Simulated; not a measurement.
# Zr2O8Ge2, a composed functional: a self-consistent calculation at fixed positions

Program: an electronic-structure code (development build), plane waves with its own PAW datasets. The cell is strained, with displaced atoms. It was generated, and needn't be a real material.

## Input

Lengths are in Å, energies in eV and positions fractional. Keys for the starting density, mixing and convergence are left out.

```yaml
crystal:
  lattice:
    - [0.041903, 4.747679, -0.008372]
    - [4.739755, 0.041903, 0.016119]
    - [2.373355, 2.403866, -5.163809]
  atoms:
    - { symbol: Zr, position: [0.492882, 0.481783, 0.993956] }
    - { symbol: Zr, position: [0.241924, 0.750015, 0.527923] }
    - { symbol: O, position: [0.261779, 0.329308, 0.841978] }
    - { symbol: O, position: [0.076491, 0.126762, 0.339459] }
    - { symbol: O, position: [0.904071, 0.753343, 0.849219] }
    - { symbol: O, position: [0.595824, 0.47293, 0.302101] }
    - { symbol: O, position: [0.456152, 0.923972, 0.665321] }
    - { symbol: O, position: [0.617722, 0.090119, 0.170261] }
    - { symbol: O, position: [0.824662, 0.441617, 0.709141] }
    - { symbol: O, position: [0.159131, 0.726714, 0.170582] }
    - { symbol: Ge, position: [0.032414, 0.986552, 0.964802] }
    - { symbol: Ge, position: [0.761947, 0.25162, 0.484665] }
kpoints:
  mp_grid: { grid: [4, 4, 4], shift: [0.0, 0.5, 0.0] }
magnetization:
  spin_polarized: false
scf:
  occupations: { method: fermi_dirac, width: 0.0104 }
  lower_state_search: "off"
hamiltonian:
  pseudopotentials: { kind: paw }
  xc: { exchange: { pbe: 0.71, slater: 0.29 }, correlation: pbesol }
basis:
  ecutwfc: 420
```

## Result

- Free energy: -21340.2119 eV per cell, -1778.3510 eV per atom (its zero depends on the PAW datasets)
- Energy extrapolated to zero smearing: -21340.2119 eV per cell
- Valence electrons: 100
- k-points at the start of the run: 32
- Spin: not polarised

Electrons near each atom are the smooth valence density's integral over a sphere (radii in Å: Zr 1.40, O 0.95, Ge 1.40). The spheres may overlap, only waves up to 11 Å⁻¹ are summed, and the values aren't ionic charges.

| Atom | Electrons |
|---|---|
| Zr 1 | 10.98 |
| Zr 2 | 10.67 |
| O 3 | 5.94 |
| O 4 | 5.92 |
| O 5 | 5.93 |
| O 6 | 5.89 |
| O 7 | 5.89 |
| O 8 | 5.79 |
| O 9 | 5.84 |
| O 10 | 5.86 |
| Ge 11 | 14.97 |
| Ge 12 | 15.11 |

Long-wave Fourier components of the smooth valence density, as the integral over the cell of the density times exp(-iG·r), in electrons:

| h k l | d, Å | Re | Im |
|---|---|---|---|
| 0 0 1 | 5.168 | 2.58 | 2.81 |
| 1 0 1 | 4.320 | 5.70 | -3.06 |
| 0 1 0 | 4.319 | 2.48 | -4.17 |
| 1 0 0 | 4.308 | 4.60 | 1.16 |
| 0 1 1 | 4.297 | -3.24 | 4.34 |
| 1 1 1 | 3.384 | 0.06 | 0.13 |
| 1 -1 0 | 3.325 | -2.59 | -10.2 |
| 1 1 0 | 2.834 | 26.9 | -0.90 |
| 1 1 2 | 2.828 | 28.2 | 5.22 |
| 1 -1 1 | 2.805 | 29.3 | -2.75 |
| 0 1 -1 | 2.796 | 6.86 | 8.16 |
| 1 0 2 | 2.793 | 3.91 | 10.6 |
| 1 -1 -1 | 2.787 | 26.2 | -5.67 |
| 1 0 -1 | 2.783 | 3.35 | -10.7 |

This state isn't known to be the ground state.
